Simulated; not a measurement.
# Au3In3Y3, a composed functional: a self-consistent calculation at fixed positions

Program: an electronic-structure code (development build), plane waves with its own PAW datasets. The cell is a known structure type with other elements put in, then strained and with its atoms displaced. It was generated, and needn't be a real material.

## Input

Lengths are in Å, energies in eV and positions fractional. Keys for the starting density, mixing and convergence are left out.

```yaml
crystal:
  lattice:
    - [3.815215, 6.500758, 0.02278]
    - [-3.734757, 6.454306, 0.059994]
    - [-0.019499, 0.025041, 3.925982]
  atoms:
    - { symbol: Au, position: [0.33325, 0.333106, 0.993249] }
    - { symbol: Au, position: [0.665524, 0.662402, 0.001925] }
    - { symbol: In, position: [0.243554, 0.753617, 0.970288] }
    - { symbol: In, position: [0.754634, 0.99302, 0.996482] }
    - { symbol: In, position: [0.996013, 0.239248, 0.977169] }
    - { symbol: "Y", position: [0.595424, 0.409895, 0.51077] }
    - { symbol: "Y", position: [0.406622, 0.009816, 0.515344] }
    - { symbol: "Y", position: [0.989817, 0.59002, 0.52248] }
    - { symbol: Au, position: [0.987848, 0.008982, 0.491576] }
kpoints:
  mp_grid: { grid: [3, 3, 5], shift: [0.0, 0.5, 0.0] }
magnetization:
  spin_polarized: false
scf:
  occupations: { method: fermi_dirac }
  lower_state_search: "off"
hamiltonian:
  pseudopotentials: { kind: paw }
  xc: { exchange: r2scan, correlation: pbesol }
basis:
  ecutwfc: 500
```

## Result

- Free energy: -68001.1652 eV per cell, -7555.6850 eV per atom (its zero depends on the PAW datasets)
- Energy extrapolated to zero smearing: -68001.1281 eV per cell
- Valence electrons: 129
- k-points at the start of the run: 23
- Spin: not polarised

Electrons near each atom are the smooth valence density's integral over a sphere (radii in Å: Au 1.40, In 1.40, Y 1.40). The spheres may overlap, only waves up to 11 Å⁻¹ are summed, and the values aren't ionic charges.

| Atom | Electrons |
|---|---|
| Au 1 | 18.05 |
| Au 2 | 18.07 |
| In 3 | 11.64 |
| In 4 | 11.70 |
| In 5 | 11.72 |
| Y 6 | 8.88 |
| Y 7 | 8.86 |
| Y 8 | 8.86 |
| Au 9 | 18.24 |

Long-wave Fourier components of the smooth valence density, as its integral over the cell times exp(-iG·r), in electrons:

| h k l | d, Å | Re | Im |
|---|---|---|---|
| 1 0 0 | 6.558 | 5.97 | 2.20 |
| 0 1 0 | 6.487 | 5.67 | -1.25 |
| 1 1 0 | 6.477 | 5.94 | -0.19 |
| 0 0 1 | 3.926 | 21.5 | 5.05 |
| 1 -1 0 | 3.775 | 25.7 | 5.11 |
| 2 1 0 | 3.768 | 25.9 | -3.34 |
| 1 2 0 | 3.728 | 23.8 | 4.96 |
| 0 1 1 | 3.381 | -13.0 | 0.19 |
| 1 1 1 | 3.376 | -12.0 | 0.04 |
| 1 0 -1 | 3.372 | -15.1 | -1.54 |
| 1 0 1 | 3.365 | -11.0 | -0.72 |
| 1 1 -1 | 3.338 | -12.5 | 0.16 |
| 0 1 -1 | 3.336 | -12.9 | 2.30 |
| 2 0 0 | 3.279 | 1.74 | 2.74 |

This state isn't known to be the ground state.
